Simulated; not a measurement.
# O4Ta4N4, PBE: a self-consistent calculation at fixed positions

Program: an electronic-structure code (development build), plane waves with its own PAW datasets. The cell is strained, with displaced atoms. It was generated, and needn't be a real material.

## Input

Lengths are in Å, energies in eV and positions fractional. Keys for the starting density, mixing and convergence are left out.

```yaml
crystal:
  lattice:
    - [5.074392, -0.044245, -0.095041]
    - [-0.044777, 5.23112, 0.009267]
    - [-0.997654, 0.017251, 5.066622]
  atoms:
    - { symbol: O, position: [0.061071, 0.300208, 0.355414] }
    - { symbol: O, position: [0.945788, 0.830144, 0.179426] }
    - { symbol: O, position: [0.93302, 0.656607, 0.618528] }
    - { symbol: O, position: [0.021996, 0.167877, 0.865023] }
    - { symbol: Ta, position: [0.277536, 0.042284, 0.168318] }
    - { symbol: Ta, position: [0.716834, 0.553693, 0.297591] }
    - { symbol: Ta, position: [0.716153, 0.946571, 0.759589] }
    - { symbol: Ta, position: [0.330523, 0.476023, 0.716013] }
    - { symbol: "N", position: [0.440986, 0.725817, 0.500778] }
    - { symbol: "N", position: [0.547402, 0.232222, 0.986927] }
    - { symbol: "N", position: [0.561266, 0.270861, 0.514279] }
    - { symbol: "N", position: [0.447629, 0.776206, 0.969005] }
kpoints:
  mp_grid: { grid: [4, 4, 4], shift: [0.0, 0.0, 0.0] }
magnetization:
  spin_polarized: false
scf:
  occupations: { method: gaussian, width: 0.0203 }
  lower_state_search: "off"
hamiltonian:
  pseudopotentials: { kind: paw }
  xc: pbe
basis:
  ecutwfc: 420
```

## Result

- Free energy: -43544.1276 eV per cell, -3628.6773 eV per atom (its zero depends on the PAW datasets)
- Energy extrapolated to zero smearing: -43544.1276 eV per cell
- Valence electrons: 96
- k-points at the start of the run: 36
- Spin: not polarised

Electrons near each atom are the smooth valence density's integral over a sphere (radii in Å: O 0.95, Ta 1.40, N 1.02). The spheres may overlap, only waves up to 11 Å⁻¹ are summed, and the values aren't ionic charges.

| Atom | Electrons |
|---|---|
| O 1 | 5.70 |
| O 2 | 5.78 |
| O 3 | 5.86 |
| O 4 | 5.85 |
| Ta 5 | 11.65 |
| Ta 6 | 11.70 |
| Ta 7 | 11.66 |
| Ta 8 | 11.84 |
| N 9 | 5.22 |
| N 10 | 5.06 |
| N 11 | 5.05 |
| N 12 | 5.14 |

Long-wave Fourier components of the smooth valence density, as its integral over the cell times exp(-iG·r), in electrons:

| h k l | d, Å | Re | Im |
|---|---|---|---|
| 0 1 0 | 5.231 | 0.33 | 1.68 |
| 0 0 1 | 5.047 | -1.11 | 1.63 |
| 1 0 0 | 4.960 | -6.55 | 2.09 |
| 1 0 -1 | 3.984 | 0.68 | 0.87 |
| 0 1 1 | 3.638 | 15.6 | -3.14 |
| 1 -1 0 | 3.629 | 11.3 | 0.14 |
| 0 1 -1 | 3.626 | 16.0 | -1.98 |
| 1 1 0 | 3.570 | -4.86 | -1.68 |
| 1 0 1 | 3.214 | -1.56 | -8.63 |
| 1 -1 -1 | 3.193 | 23.2 | 0.36 |
| 1 1 -1 | 3.146 | 22.6 | -5.29 |
| 1 -1 1 | 2.749 | -18.2 | -1.98 |
| 1 1 1 | 2.728 | -15.4 | 0.28 |
| 0 2 0 | 2.615 | -2.79 | -2.45 |

This state isn't known to be the ground state.
